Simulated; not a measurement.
# S2PtRb2, PBE with spin-orbit coupling: a self-consistent calculation at fixed positions

Program: an electronic-structure code (development build), plane waves with its own PAW datasets. The cell matches entry 1534324 of the Crystallography Open Database, at 1.033 times its volume per atom.

## Input

Lengths are in Å, energies in eV and positions fractional. Keys for the starting density, mixing and convergence are left out.

```yaml
crystal:
  lattice:
    - [-4.98836713, 3.70463334, 1.8396815]
    - [4.98836713, -3.70463334, 1.8396815]
    - [4.98836713, 3.70463334, -1.8396815]
  atoms:
    - { symbol: S, position: [0.705, 0.5, 0.205] }
    - { symbol: S, position: [0.295, 0.5, 0.795] }
    - { symbol: Pt, position: [0.0, 0.0, 0.0] }
    - { symbol: Rb, position: [0.5, 0.185, 0.685] }
    - { symbol: Rb, position: [0.5, 0.815, 0.315] }
kpoints:
  mp_grid: { grid: [6, 5, 3], shift: [0.0, 0.0, 0.0] }
magnetization:
  noncollinear: true
  spin_orbit: true
scf:
  occupations: { method: fermi_dirac }
hamiltonian:
  pseudopotentials: { kind: paw_fr }
  xc: pbe
basis:
  ecutwfc: 420
```

## Result

- Free energy: -20902.0427 eV per cell, -4180.4085 eV per atom (its zero depends on the PAW datasets)
- Energy extrapolated to zero smearing: -20902.0423 eV per cell
- Valence electrons: 48
- k-points at the start of the run: 46
- Spin: spinor wavefunctions, with every site's spin moment under 0.01 μB

Electrons near each atom are the smooth valence density's integral over a sphere (radii in Å: S 1.32, Pt 1.40, Rb 1.40). The spheres may overlap, only waves up to 11 Å⁻¹ are summed, and the values aren't ionic charges.

| Atom | Electrons |
|---|---|
| S 1 | 5.42 |
| S 2 | 5.42 |
| Pt 3 | 17.09 |
| Rb 4 | 7.47 |
| Rb 5 | 7.47 |

Long-wave Fourier components of the smooth valence density, as its integral over the cell times exp(-iG·r), in electrons:

| h k l | d, Å | Re | Im |
|---|---|---|---|
| 0 0 1 | 5.948 | 12.8 | 0.00 |
| 1 -1 0 | 5.948 | 12.8 | 0.00 |
| 1 -1 -1 | 4.988 | 15.0 | 0.00 |
| 1 -1 1 | 3.705 | 17.1 | 0.00 |
| 0 1 0 | 3.452 | 9.44 | 0.00 |
| 1 0 -1 | 3.452 | 9.44 | 0.00 |
| 0 1 -1 | 3.295 | 0.84 | 0.00 |
| 1 0 0 | 3.295 | 0.84 | 0.00 |
| 1 -1 -2 | 3.034 | 20.1 | 0.00 |
| 2 -2 -1 | 3.034 | 20.1 | 0.00 |
| 0 0 2 | 2.974 | 0.68 | 0.00 |
| 2 -2 0 | 2.974 | 0.68 | 0.00 |
| 0 1 1 | 2.750 | 13.9 | 0.00 |
| 1 0 -2 | 2.750 | 13.9 | 0.00 |

This state isn't known to be the ground state.
